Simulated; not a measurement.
# DyO6ReBa2, LDA +U: a self-consistent calculation at fixed positions

Program: an electronic-structure code (development build), plane waves with its own PAW datasets. The cell matches entry 1534224 of the Crystallography Open Database, at 0.999 times its volume per atom.

## Input

Lengths are in Å, energies in eV and positions fractional. Keys for the starting density, mixing and convergence are left out.

```yaml
crystal:
  lattice:
    - [0.0, 4.193707, 4.193707]
    - [4.193707, 0.0, 4.193707]
    - [4.193707, 4.193707, 0.0]
  atoms:
    - { symbol: Dy, position: [0.5, 0.5, 0.5], spin: 5.0 }
    - { symbol: O, position: [0.75, 0.25, 0.25], spin: 0.0 }
    - { symbol: O, position: [0.25, 0.75, 0.25], spin: 0.0 }
    - { symbol: O, position: [0.25, 0.75, 0.75], spin: 0.0 }
    - { symbol: O, position: [0.75, 0.25, 0.75], spin: 0.0 }
    - { symbol: O, position: [0.25, 0.25, 0.75], spin: 0.0 }
    - { symbol: O, position: [0.75, 0.75, 0.25], spin: 0.0 }
    - { symbol: Re, position: [0.0, 0.0, 0.0], spin: 2.0 }
    - { symbol: Ba, position: [0.25, 0.25, 0.25], spin: 0.0 }
    - { symbol: Ba, position: [0.75, 0.75, 0.75], spin: 0.0 }
kpoints:
  mp_grid: { grid: [4, 4, 4], shift: [0.0, 0.0, 0.0] }
magnetization:
  spin_polarized: true
scf:
  occupations: { method: fermi_dirac }
hamiltonian:
  pseudopotentials: { kind: paw }
  xc: lda
  hubbard:
    projectors: all-electron-ortho-atomic
    sites:
      - { species: Dy, l: f, u_eff: 7.26 }
      - { species: Re, l: d, u_eff: 0.83 }
    double_counting: amf
basis:
  ecutwfc: 420
```

## Result

- Free energy: -35906.6508 eV per cell, -3590.6651 eV per atom (its zero depends on the PAW datasets)
- Energy extrapolated to zero smearing: -35906.5816 eV per cell
- Valence electrons: 91
- k-points at the start of the run: 36 (the crystal's symmetry wasn't imposed)
- Spin: collinear
- Total spin moment of the cell: about -0.7 μB

Electrons near each atom are the smooth valence density's integral over a sphere (radii in Å: Dy 1.40, O 0.95, Re 1.40, Ba 1.40). The spheres may overlap, only waves up to 11 Å⁻¹ are summed, and the values aren't ionic charges. The spin moments are the program's own, from other spheres that don't overlap.

| Atom | Electrons | Spin moment, μB |
|---|---|---|
| Dy 1 | 18.58 | 0.95 |
| O 2 | 5.65 | -0.04 |
| O 3 | 5.65 | -0.04 |
| O 4 | 5.65 | -0.04 |
| O 5 | 5.65 | -0.04 |
| O 6 | 5.65 | -0.04 |
| O 7 | 5.65 | -0.04 |
| Re 8 | 13.59 | -0.78 |
| Ba 9 | 7.35 | -0.01 |
| Ba 10 | 7.35 | -0.01 |

Long-wave Fourier components of the smooth valence density, as its integral over the cell times exp(-iG·r), in electrons:

| h k l | d, Å | Re | Im |
|---|---|---|---|
| 0 0 1 | 4.843 | -4.80 | 0.00 |
| 0 1 0 | 4.843 | -4.80 | 0.00 |
| 1 0 0 | 4.843 | -4.80 | 0.00 |
| 1 1 1 | 4.843 | -4.80 | 0.00 |
| 0 1 1 | 4.194 | 25.3 | 0.00 |
| 1 0 1 | 4.194 | 25.3 | 0.00 |
| 1 1 0 | 4.194 | 25.3 | 0.00 |
| 0 1 -1 | 2.965 | 18.2 | 0.00 |
| 1 0 -1 | 2.965 | 18.2 | 0.00 |
| 1 1 2 | 2.965 | 18.2 | 0.00 |
| 1 2 1 | 2.965 | 18.2 | 0.00 |
| 1 -1 0 | 2.965 | 18.2 | 0.00 |
| 2 1 1 | 2.965 | 18.2 | 0.00 |
| 0 1 2 | 2.529 | -4.39 | 0.00 |

This state isn't known to be the ground state. An open f shell has many self-consistent states, and a run often ends in a higher one.
